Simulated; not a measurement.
# Sn4Sm2, r2SCAN: a self-consistent calculation at fixed positions

Program: an electronic-structure code (development build), plane waves with its own PAW datasets. The cell is a slab in vacuum. It was generated, and needn't be a real material.

## Input

Lengths are in Å, energies in eV and positions fractional. Keys for the starting density, mixing and convergence are left out.

```yaml
crystal:
  lattice:
    - [8.008707, 0.0, 0.0]
    - [1.141986, 4.289993, 0.0]
    - [0.0, 0.0, 19.9355216]
  atoms:
    - { symbol: Sn, position: [0.195198, 0.395783, 0.43705883] }
    - { symbol: Sn, position: [0.766166, 0.02096, 0.51643979] }
    - { symbol: Sn, position: [0.486652, 0.255252, 0.54224795] }
    - { symbol: Sn, position: [0.915246, 0.508176, 0.49639349] }
    - { symbol: Sm, position: [0.19571, 0.942686, 0.5736254] }
    - { symbol: Sm, position: [0.554042, 0.709652, 0.4263746] }
kpoints:
  mp_grid: { grid: [3, 4, 1], shift: [0.5, 0.0, 0.0] }
magnetization:
  spin_polarized: false
scf:
  occupations: { method: fermi_dirac }
hamiltonian:
  pseudopotentials: { kind: paw }
  xc: r2scan
efield:
  axis: 3
  dipole_correction: true
  amplitude: 0.075
basis:
  ecutwfc: 500
```

## Result

- Free energy: -40656.9231 eV per cell, -6776.1538 eV per atom (its zero depends on the PAW datasets)
- Energy extrapolated to zero smearing: -40656.7604 eV per cell
- Valence electrons: 88
- k-points at the start of the run: 7
- Spin: not polarised

Electrons near each atom are the smooth valence density's integral over a sphere (radii in Å: Sn 1.40, Sm 1.40). The spheres may overlap, only waves up to 11 Å⁻¹ are summed, and the values aren't ionic charges.

| Atom | Electrons |
|---|---|
| Sn 1 | 12.34 |
| Sn 2 | 12.89 |
| Sn 3 | 12.66 |
| Sn 4 | 12.77 |
| Sm 5 | 13.68 |
| Sm 6 | 13.73 |

Long-wave Fourier components of the smooth valence density, as its integral over the cell times exp(-iG·r), in electrons:

| h k l | d, Å | Re | Im |
|---|---|---|---|
| 0 0 1 | 19.936 | -81.8 | -0.61 |
| 0 0 2 | 9.968 | 65.0 | 0.61 |
| 1 0 0 | 7.739 | -4.83 | -2.67 |
| 1 0 1 | 7.215 | 6.03 | 3.50 |
| 1 0 -1 | 7.215 | 1.50 | -1.84 |
| 0 0 3 | 6.645 | -42.5 | 0.33 |
| 1 0 2 | 6.113 | -4.48 | -0.06 |
| 1 0 -2 | 6.113 | 2.65 | 8.16 |
| 1 0 3 | 5.042 | 0.44 | -6.76 |
| 1 0 -3 | 5.042 | -6.16 | -13.9 |
| 0 0 4 | 4.984 | 20.1 | -2.10 |
| 0 1 0 | 4.290 | -0.99 | -2.82 |
| 1 1 0 | 4.243 | -9.86 | 1.62 |
| 0 1 1 | 4.194 | 4.67 | 13.6 |

This state isn't known to be the ground state.
